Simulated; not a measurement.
# CsHgN3O6, PBE: a self-consistent calculation at fixed positions

Program: an electronic-structure code (development build), plane waves with its own PAW datasets. The cell is disordered. It was generated, and needn't be a real material.

## Input

Lengths are in Å, energies in eV and positions fractional. Keys for the starting density, mixing and convergence are left out.

```yaml
crystal:
  lattice:
    - [4.749793, -0.773581, -0.508883]
    - [0.869056, 7.008487, -0.436692]
    - [0.982748, 0.87989, 5.167828]
  atoms:
    - { symbol: Cs, position: [0.296238, 0.569118, 0.844936] }
    - { symbol: Hg, position: [0.782462, 0.727017, 0.301827] }
    - { symbol: "N", position: [0.437003, 0.292669, 0.403227] }
    - { symbol: "N", position: [0.845222, 0.200652, 0.078193] }
    - { symbol: "N", position: [0.789778, 0.287884, 0.704839] }
    - { symbol: O, position: [0.996682, 0.394964, 0.381489] }
    - { symbol: O, position: [0.569736, 0.039932, 0.31612] }
    - { symbol: O, position: [0.252021, 0.857023, 0.325658] }
    - { symbol: O, position: [0.156354, 0.025289, 0.018433] }
    - { symbol: O, position: [0.775191, 0.950917, 0.914602] }
    - { symbol: O, position: [0.037666, 0.114799, 0.432925] }
kpoints:
  mp_grid: { grid: [4, 3, 4], shift: [0.5, 0.5, 0.0] }
magnetization:
  spin_polarized: false
scf:
  occupations: { method: fermi_dirac }
  lower_state_search: "off"
hamiltonian:
  pseudopotentials: { kind: paw }
  xc: pbe
basis:
  ecutwfc: 420
```

## Result

- Free energy: -24004.5618 eV per cell, -2182.2329 eV per atom (its zero depends on the PAW datasets)
- Energy extrapolated to zero smearing: -24004.3671 eV per cell
- Valence electrons: 80
- k-points at the start of the run: 24
- Spin: not polarised

Electrons near each atom are the smooth valence density's integral over a sphere (radii in Å: Cs 1.40, Hg 1.40, N 1.02, O 0.95). The spheres may overlap, only waves up to 11 Å⁻¹ are summed, and the values aren't ionic charges.

| Atom | Electrons |
|---|---|
| Cs 1 | 6.69 |
| Hg 2 | 18.38 |
| N 3 | 4.06 |
| N 4 | 4.09 |
| N 5 | 4.11 |
| O 6 | 5.24 |
| O 7 | 5.20 |
| O 8 | 5.25 |
| O 9 | 5.15 |
| O 10 | 5.22 |
| O 11 | 5.12 |

Long-wave Fourier components of the smooth valence density, as its integral over the cell times exp(-iG·r), in electrons:

| h k l | d, Å | Re | Im |
|---|---|---|---|
| 0 1 0 | 7.014 | 9.89 | 4.24 |
| 0 0 1 | 5.282 | -6.59 | -24.7 |
| 1 0 0 | 4.829 | 10.5 | 13.0 |
| 0 1 1 | 4.506 | 16.4 | -5.00 |
| 1 -1 0 | 4.051 | 6.83 | 3.45 |
| 0 1 -1 | 3.982 | -4.90 | 7.87 |
| 1 1 0 | 3.908 | -5.09 | -1.43 |
| 1 0 1 | 3.670 | 8.12 | -4.49 |
| 0 2 0 | 3.507 | -6.75 | -1.95 |
| 1 0 -1 | 3.467 | -7.75 | 1.50 |
| 1 1 1 | 3.335 | 4.60 | 20.7 |
| 1 -1 -1 | 3.256 | 9.28 | 12.0 |
| 1 -1 1 | 3.174 | -8.26 | -1.81 |
| 0 2 1 | 3.111 | 9.29 | 8.24 |

This state isn't known to be the ground state.
